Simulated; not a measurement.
# As2Sr2Ag2, r2SCAN: a self-consistent calculation at fixed positions

Program: an electronic-structure code (development build), plane waves with its own PAW datasets. The cell is a known structure type with other elements put in, then strained and with its atoms displaced. It was generated, and needn't be a real material.

## Input

Lengths are in Å, energies in eV and positions fractional. Keys for the starting density, mixing and convergence are left out.

```yaml
crystal:
  lattice:
    - [4.364667, -0.013253, -0.011575]
    - [-2.193811, 3.850826, -0.007474]
    - [-0.021607, -0.028584, 8.351791]
  atoms:
    - { symbol: As, position: [0.306983, 0.699162, 0.264031] }
    - { symbol: As, position: [0.681297, 0.340385, 0.758794] }
    - { symbol: Sr, position: [0.983648, 0.985146, 0.002862] }
    - { symbol: Sr, position: [0.009856, 0.015498, 0.49875] }
    - { symbol: Ag, position: [0.311055, 0.65194, 0.751561] }
    - { symbol: Ag, position: [0.689147, 0.337386, 0.257533] }
kpoints:
  mp_grid: { grid: [5, 5, 2], shift: [0.5, 0.0, 0.5] }
magnetization:
  spin_polarized: false
scf:
  occupations: { method: fermi_dirac }
  lower_state_search: "off"
hamiltonian:
  pseudopotentials: { kind: paw }
  xc: r2scan
basis:
  ecutwfc: 500
```

## Result

- Free energy: -32052.2633 eV per cell, -5342.0439 eV per atom (its zero depends on the PAW datasets)
- Energy extrapolated to zero smearing: -32052.2619 eV per cell
- Valence electrons: 88
- k-points at the start of the run: 25
- Spin: not polarised

Electrons near each atom are the smooth valence density's integral over a sphere (radii in Å: As 1.40, Sr 1.40, Ag 1.40). The spheres may overlap, only waves up to 11 Å⁻¹ are summed, and the values aren't ionic charges.

| Atom | Electrons |
|---|---|
| As 1 | 14.37 |
| As 2 | 14.31 |
| Sr 3 | 8.04 |
| Sr 4 | 8.06 |
| Ag 5 | 18.31 |
| Ag 6 | 18.34 |

Long-wave Fourier components of the smooth valence density, as the integral over the cell of the density times exp(-iG·r), in electrons:

| h k l | d, Å | Re | Im |
|---|---|---|---|
| 0 0 1 | 8.352 | -1.15 | -0.16 |
| 0 0 2 | 4.176 | -41.6 | 5.08 |
| 0 1 0 | 3.844 | -14.3 | 0.70 |
| 1 -1 0 | 3.805 | -20.2 | -1.66 |
| 1 0 0 | 3.786 | -8.13 | -0.10 |
| 0 1 -1 | 3.501 | 3.56 | 3.69 |
| 0 1 1 | 3.483 | -3.09 | -3.17 |
| 1 -1 -1 | 3.465 | 7.31 | -3.88 |
| 1 -1 1 | 3.461 | -5.81 | 2.61 |
| 1 0 -1 | 3.458 | -5.08 | 2.55 |
| 1 0 1 | 3.438 | 5.57 | 0.70 |
| 0 1 -2 | 2.838 | 30.0 | 1.38 |
| 0 1 2 | 2.818 | 30.0 | -2.50 |
| 1 0 -2 | 2.816 | 25.0 | 2.06 |

This state isn't known to be the ground state.
